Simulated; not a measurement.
# Co2Br2O2, LDA +U: a self-consistent calculation at fixed positions

Program: an electronic-structure code (development build), plane waves with its own PAW datasets. The cell is a known structure type with other elements put in, at an estimated volume. It was generated, and needn't be a real material.

## Input

Lengths are in Å, energies in eV and positions fractional. Keys for the starting density, mixing and convergence are left out.

```yaml
crystal:
  lattice:
    - [3.86544381, 0.0, 0.0]
    - [0.0, 3.44728266, 0.0]
    - [0.0, 0.0, 8.18984616]
  atoms:
    - { symbol: Co, position: [0.0, 0.5, 0.122] }
    - { symbol: Co, position: [0.5, 0.0, 0.878] }
    - { symbol: Br, position: [0.0, 0.0, 0.32] }
    - { symbol: Br, position: [0.5, 0.5, 0.68] }
    - { symbol: O, position: [0.0, 0.0, 0.935] }
    - { symbol: O, position: [0.5, 0.5, 0.065] }
kpoints:
  mp_grid: { grid: [5, 5, 3], shift: [0.5, 0.0, 0.5] }
magnetization:
  spin_polarized: true
scf:
  occupations: { method: fermi_dirac }
hamiltonian:
  pseudopotentials: { kind: paw }
  xc: lda
  hubbard:
    projectors: all-electron-ortho-atomic
    sites: [{ species: Co, l: d, u: 2.23, j: 0.64 }]
    double_counting: amf
basis:
  ecutwfc: 420
```

## Result

- Free energy: -16621.9837 eV per cell, -2770.3306 eV per atom (its zero depends on the PAW datasets)
- Energy extrapolated to zero smearing: -16621.9754 eV per cell
- Valence electrons: 60
- k-points at the start of the run: 38 (the crystal's symmetry wasn't imposed)
- Spin: collinear, with every site's spin moment under 0.01 μB

Electrons near each atom are the smooth valence density's integral over a sphere (radii in Å: Co 1.39, Br 1.40, O 0.95). The spheres may overlap, only waves up to 11 Å⁻¹ are summed, and the values aren't ionic charges.

| Atom | Electrons |
|---|---|
| Co 1 | 16.60 |
| Co 2 | 16.60 |
| Br 3 | 6.07 |
| Br 4 | 6.07 |
| O 5 | 5.49 |
| O 6 | 5.49 |

Long-wave Fourier components of the smooth valence density, as its integral over the cell times exp(-iG·r), in electrons:

| h k l | d, Å | Re | Im |
|---|---|---|---|
| 0 0 1 | 8.190 | 28.6 | 0.00 |
| 0 0 2 | 4.095 | 2.43 | 0.00 |
| 1 0 1 | 3.496 | 0.00 | -21.0 |
| 1 0 -1 | 3.496 | 0.00 | 21.0 |
| 0 1 1 | 3.177 | 0.00 | 15.6 |
| 0 1 -1 | 3.177 | 0.00 | -15.6 |
| 1 0 2 | 2.811 | 0.00 | -14.2 |
| 1 0 -2 | 2.811 | 0.00 | 14.2 |
| 0 0 3 | 2.730 | -8.54 | 0.00 |
| 0 1 2 | 2.637 | 0.00 | 32.3 |
| 0 1 -2 | 2.637 | 0.00 | -32.3 |
| 1 1 0 | 2.573 | -11.0 | 0.00 |
| 1 -1 0 | 2.573 | -11.0 | 0.00 |
| 1 1 1 | 2.454 | -10.6 | 0.00 |

This state isn't known to be the ground state.
